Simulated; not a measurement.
# CaTl, PBE: a self-consistent calculation at fixed positions

Program: an electronic-structure code (development build), plane waves with its own PAW datasets. The cell is strained, with displaced atoms. It was generated, and needn't be a real material.

## Input

Lengths are in Å, energies in eV and positions fractional. Keys for the starting density, mixing and convergence are left out.

```yaml
crystal:
  lattice:
    - [3.877883, 0.089766, -0.047545]
    - [0.089766, 3.868518, -0.014742]
    - [-0.047545, -0.014742, 3.93036]
  atoms:
    - { symbol: Ca, position: [0.942781, 0.975689, 0.877332] }
    - { symbol: Tl, position: [0.559214, 0.518568, 0.57661] }
kpoints:
  mp_grid: { grid: [5, 5, 5], shift: [0.0, 0.5, 0.0] }
magnetization:
  spin_polarized: false
scf:
  occupations: { method: fermi_dirac }
  lower_state_search: "off"
hamiltonian:
  pseudopotentials: { kind: paw }
  xc: pbe
basis:
  ecutwfc: 420
```

## Result

- Free energy: -13260.7472 eV per cell, -6630.3736 eV per atom (its zero depends on the PAW datasets)
- Energy extrapolated to zero smearing: -13260.7315 eV per cell
- Valence electrons: 23
- k-points at the start of the run: 63
- Spin: not polarised

Electrons near each atom are the smooth valence density's integral over a sphere (radii in Å: Ca 1.40, Tl 1.40). The spheres may overlap, only waves up to 11 Å⁻¹ are summed, and the values aren't ionic charges.

| Atom | Electrons |
|---|---|
| Ca 1 | 8.58 |
| Tl 2 | 11.43 |

Long-wave Fourier components of the smooth valence density, as its integral over the cell times exp(-iG·r), in electrons:

| h k l | d, Å | Re | Im |
|---|---|---|---|
| 0 0 1 | 3.929 | -2.98 | 8.85 |
| 1 0 0 | 3.874 | -1.85 | 5.57 |
| 0 1 0 | 3.865 | -1.98 | 2.04 |
| 1 1 0 | 2.802 | 10.1 | -0.43 |
| 1 0 -1 | 2.792 | 11.1 | -1.42 |
| 0 1 -1 | 2.765 | 10.0 | -0.78 |
| 0 1 1 | 2.746 | 8.19 | 0.63 |
| 1 0 1 | 2.726 | 6.17 | -0.02 |
| 1 -1 0 | 2.675 | 10.7 | -0.49 |
| 1 1 -1 | 2.306 | -0.54 | -1.08 |
| 1 1 1 | 2.258 | -1.32 | 7.97 |
| 1 -1 -1 | 2.224 | -0.83 | -3.26 |
| 1 -1 1 | 2.199 | -0.90 | 6.43 |
| 0 0 2 | 1.965 | 2.13 | 0.50 |

This state isn't known to be the ground state.
